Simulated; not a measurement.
# Mo2Cu2O8, PBE +U: a self-consistent calculation at fixed positions

Program: an electronic-structure code (development build), plane waves with its own PAW datasets. The cell is a known structure type with other elements put in, at an estimated volume. It was generated, and needn't be a real material.

## Input

Lengths are in Å, energies in eV and positions fractional. Keys for the starting density, mixing and convergence are left out.

```yaml
crystal:
  lattice:
    - [0.0, 4.8718862, 0.0]
    - [4.8718862, 0.0, 0.0]
    - [2.4359431, 2.4359431, -5.28953075]
  atoms:
    - { symbol: Mo, position: [0.375, 0.125, 0.75] }
    - { symbol: Mo, position: [0.625, 0.875, 0.25] }
    - { symbol: Cu, position: [0.875, 0.625, 0.75] }
    - { symbol: Cu, position: [0.125, 0.375, 0.25] }
    - { symbol: O, position: [0.1331, 0.2821, 0.9158] }
    - { symbol: O, position: [0.7821, 0.9511, 0.4158] }
    - { symbol: O, position: [0.4511, 0.8021, 0.9158] }
    - { symbol: O, position: [0.3021, 0.6331, 0.4158] }
    - { symbol: O, position: [0.8669, 0.7179, 0.0842] }
    - { symbol: O, position: [0.2179, 0.0489, 0.5842] }
    - { symbol: O, position: [0.5489, 0.1979, 0.0842] }
    - { symbol: O, position: [0.6979, 0.3669, 0.5842] }
kpoints:
  mp_grid: { grid: [4, 4, 4], shift: [0.0, 0.0, 0.0] }
magnetization:
  spin_polarized: true
scf:
  occupations: { method: fermi_dirac, width: 0.0245 }
hamiltonian:
  pseudopotentials: { kind: paw }
  xc: pbe
  hubbard:
    projectors: all-electron-ortho-atomic
    sites: [{ species: Cu, l: d, u: 3.67, j: 0.57 }]
basis:
  ecutwfc: 420
```

## Result

- Free energy: -27692.0203 eV per cell, -2307.6684 eV per atom (its zero depends on the PAW datasets)
- Energy extrapolated to zero smearing: -27692.0187 eV per cell
- Valence electrons: 114
- k-points at the start of the run: 36 (the crystal's symmetry wasn't imposed)
- Spin: collinear
- Total spin moment of the cell: about 2.0 μB

Electrons near each atom are the smooth valence density's integral over a sphere (radii in Å: Mo 1.40, Cu 1.40, O 0.95). The spheres may overlap, only waves up to 11 Å⁻¹ are summed, and the values aren't ionic charges. The spin moments are the program's own, from other spheres that don't overlap.

| Atom | Electrons | Spin moment, μB |
|---|---|---|
| Mo 1 | 16.10 | 0.00 |
| Mo 2 | 16.10 | 0.00 |
| Cu 3 | 18.08 | 0.62 |
| Cu 4 | 18.08 | 0.62 |
| O 5 | 5.90 | 0.08 |
| O 6 | 5.90 | 0.08 |
| O 7 | 5.90 | 0.08 |
| O 8 | 5.90 | 0.08 |
| O 9 | 5.90 | 0.08 |
| O 10 | 5.90 | 0.08 |
| O 11 | 5.90 | 0.08 |
| O 12 | 5.90 | 0.08 |

Long-wave Fourier components of the smooth valence density, as its integral over the cell times exp(-iG·r), in electrons:

| h k l | d, Å | Re | Im |
|---|---|---|---|
| 0 1 0 | 4.425 | -4.65 | 0.00 |
| 0 1 1 | 4.425 | -4.65 | 0.00 |
| 1 0 0 | 4.425 | 4.65 | 0.00 |
| 1 0 1 | 4.425 | -4.65 | 0.00 |
| 1 1 0 | 2.887 | -43.5 | 0.00 |
| 1 1 2 | 2.887 | 43.5 | 0.00 |
| 1 -1 1 | 2.887 | 43.5 | 0.00 |
| 1 -1 -1 | 2.887 | -43.5 | 0.00 |
| 0 1 2 | 2.857 | 3.75 | 0.00 |
| 0 1 -1 | 2.857 | 3.75 | 0.00 |
| 1 0 2 | 2.857 | -3.75 | 0.00 |
| 1 0 -1 | 2.857 | 3.75 | 0.00 |
| 0 0 2 | 2.645 | -24.4 | 0.00 |
| 0 2 1 | 2.436 | 16.7 | 0.00 |

This state isn't known to be the ground state.
